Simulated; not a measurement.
# K3RbPb2Cd2, PBE: a self-consistent calculation at fixed positions

Program: an electronic-structure code (development build), plane waves with its own PAW datasets. The cell is a crystal's, with a point defect. It was generated, and needn't be a real material.

## Input

Lengths are in Å, energies in eV and positions fractional. Keys for the starting density, mixing and convergence are left out.

```yaml
crystal:
  lattice:
    - [-6.261315, 0.059152, -0.000178]
    - [0.039546, -4.198811, 5.454201]
    - [-0.039244, 4.047847, 5.335663]
  atoms:
    - { symbol: K, position: [0.759525, 0.33931, 0.996396] }
    - { symbol: Rb, position: [0.23397, 0.020272, 0.319347] }
    - { symbol: K, position: [0.735507, 0.980059, 0.667121] }
    - { symbol: K, position: [0.249707, 0.684545, 0.958235] }
    - { symbol: Pb, position: [0.750272, 0.781749, 0.232365] }
    - { symbol: Pb, position: [0.249449, 0.234103, 0.786592] }
    - { symbol: Cd, position: [0.006861, 0.469845, 0.494151] }
    - { symbol: Cd, position: [0.495699, 0.480518, 0.49746] }
kpoints:
  mp_grid: { grid: [3, 3, 3], shift: [0.0, 0.0, 0.5] }
magnetization:
  spin_polarized: false
scf:
  occupations: { method: fermi_dirac }
  lower_state_search: "off"
hamiltonian:
  pseudopotentials: { kind: paw }
  xc: pbe
basis:
  ecutwfc: 420
```

## Result

- Free energy: -48203.2313 eV per cell, -6025.4039 eV per atom (its zero depends on the PAW datasets)
- Energy extrapolated to zero smearing: -48203.2055 eV per cell
- Valence electrons: 104
- k-points at the start of the run: 14
- Spin: not polarised

Electrons near each atom are the smooth valence density's integral over a sphere (radii in Å: K 1.40, Rb 1.40, Pb 1.40, Cd 1.40). The spheres may overlap, only waves up to 11 Å⁻¹ are summed, and the values aren't ionic charges.

| Atom | Electrons |
|---|---|
| K 1 | 7.85 |
| Rb 2 | 7.49 |
| K 3 | 7.85 |
| K 4 | 7.85 |
| Pb 5 | 12.12 |
| Pb 6 | 12.21 |
| Cd 7 | 18.79 |
| Cd 8 | 18.81 |

Long-wave Fourier components of the smooth valence density, as its integral over the cell times exp(-iG·r), in electrons:

| h k l | d, Å | Re | Im |
|---|---|---|---|
| 0 1 0 | 6.641 | -24.6 | -5.28 |
| 0 0 1 | 6.462 | -24.1 | 0.92 |
| 1 0 0 | 6.261 | 0.56 | -0.93 |
| 0 1 1 | 5.393 | 41.0 | 3.32 |
| 1 -1 0 | 4.590 | 10.9 | 3.43 |
| 1 0 1 | 4.531 | 11.4 | -1.99 |
| 1 1 0 | 4.521 | -10.8 | 0.24 |
| 1 0 -1 | 4.463 | -10.4 | 0.78 |
| 0 1 -1 | 4.122 | 4.13 | 4.51 |
| 1 1 1 | 4.087 | -0.02 | -1.01 |
| 1 -1 -1 | 4.085 | -0.70 | -1.23 |
| 1 -1 1 | 3.473 | -15.2 | -5.37 |
| 1 1 -1 | 3.413 | 14.5 | -2.66 |
| 0 2 1 | 3.330 | -36.7 | -9.46 |

This state isn't known to be the ground state.
